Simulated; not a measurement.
# Ce4Sb2, PBE: a self-consistent calculation at fixed positions

Program: an electronic-structure code (development build), plane waves with its own PAW datasets. The cell matches entry 8100588 of the Crystallography Open Database, at 1.011 times its volume per atom.

## Input

Lengths are in Å, energies in eV and positions fractional. Keys for the starting density, mixing and convergence are left out.

```yaml
crystal:
  lattice:
    - [-2.27735326, 2.27735326, 8.9633774]
    - [2.27735326, -2.27735326, 8.9633774]
    - [2.27735326, 2.27735326, -8.9633774]
  atoms:
    - { symbol: Ce, position: [0.5, 0.0, 0.5] }
    - { symbol: Ce, position: [0.0, 0.5, 0.5] }
    - { symbol: Ce, position: [0.17903, 0.17903, 0.0] }
    - { symbol: Ce, position: [0.82097, 0.82097, 0.0] }
    - { symbol: Sb, position: [0.36247, 0.36247, 0.0] }
    - { symbol: Sb, position: [0.63753, 0.63753, 0.0] }
kpoints:
  mp_grid: { grid: [4, 4, 6], shift: [0.0, 0.0, 0.0] }
magnetization:
  spin_polarized: true
scf:
  occupations: { method: gaussian, width: 0.217 }
hamiltonian:
  pseudopotentials: { kind: paw }
  xc: pbe
basis:
  ecutwfc: 420
```

## Result

- Free energy: -39276.0692 eV per cell, -6546.0115 eV per atom (its zero depends on the PAW datasets)
- Energy extrapolated to zero smearing: -39275.7815 eV per cell
- Valence electrons: 78
- k-points at the start of the run: 34
- Spin: collinear
- Total spin moment of the cell: about 4.2 μB

Electrons near each atom are the smooth valence density's integral over a sphere (radii in Å: Ce 1.40, Sb 1.40). The spheres may overlap, only waves up to 11 Å⁻¹ are summed, and the values aren't ionic charges. The spin moments are the program's own, from other spheres that don't overlap.

| Atom | Electrons | Spin moment, μB |
|---|---|---|
| Ce 1 | 9.47 | 0.65 |
| Ce 2 | 9.47 | 0.65 |
| Ce 3 | 9.28 | 1.06 |
| Ce 4 | 9.28 | 1.06 |
| Sb 5 | 13.24 | -0.03 |
| Sb 6 | 13.24 | -0.03 |

Long-wave Fourier components of the smooth valence density, as its integral over the cell times exp(-iG·r), in electrons:

| h k l | d, Å | Re | Im |
|---|---|---|---|
| 1 1 -1 | 8.963 | 3.59 | 0.00 |
| 2 2 -2 | 4.482 | -10.1 | 0.00 |
| 0 1 0 | 4.415 | -8.50 | 0.00 |
| 0 1 -1 | 4.415 | -8.51 | 0.00 |
| 1 0 0 | 4.415 | -8.50 | 0.00 |
| 1 0 -1 | 4.415 | -8.51 | 0.00 |
| 1 2 -2 | 3.622 | 5.92 | 0.00 |
| 1 2 -1 | 3.622 | 5.91 | 0.00 |
| 2 1 -2 | 3.622 | 5.92 | 0.00 |
| 2 1 -1 | 3.622 | 5.91 | 0.00 |
| 0 0 1 | 3.221 | 18.9 | 0.00 |
| 1 -1 0 | 3.221 | 18.9 | 0.00 |
| 0 2 -1 | 3.031 | -17.8 | 0.00 |
| 1 1 0 | 3.031 | -17.8 | 0.00 |

This state isn't known to be the ground state. An open f shell has many self-consistent states, and a run often ends in a higher one.
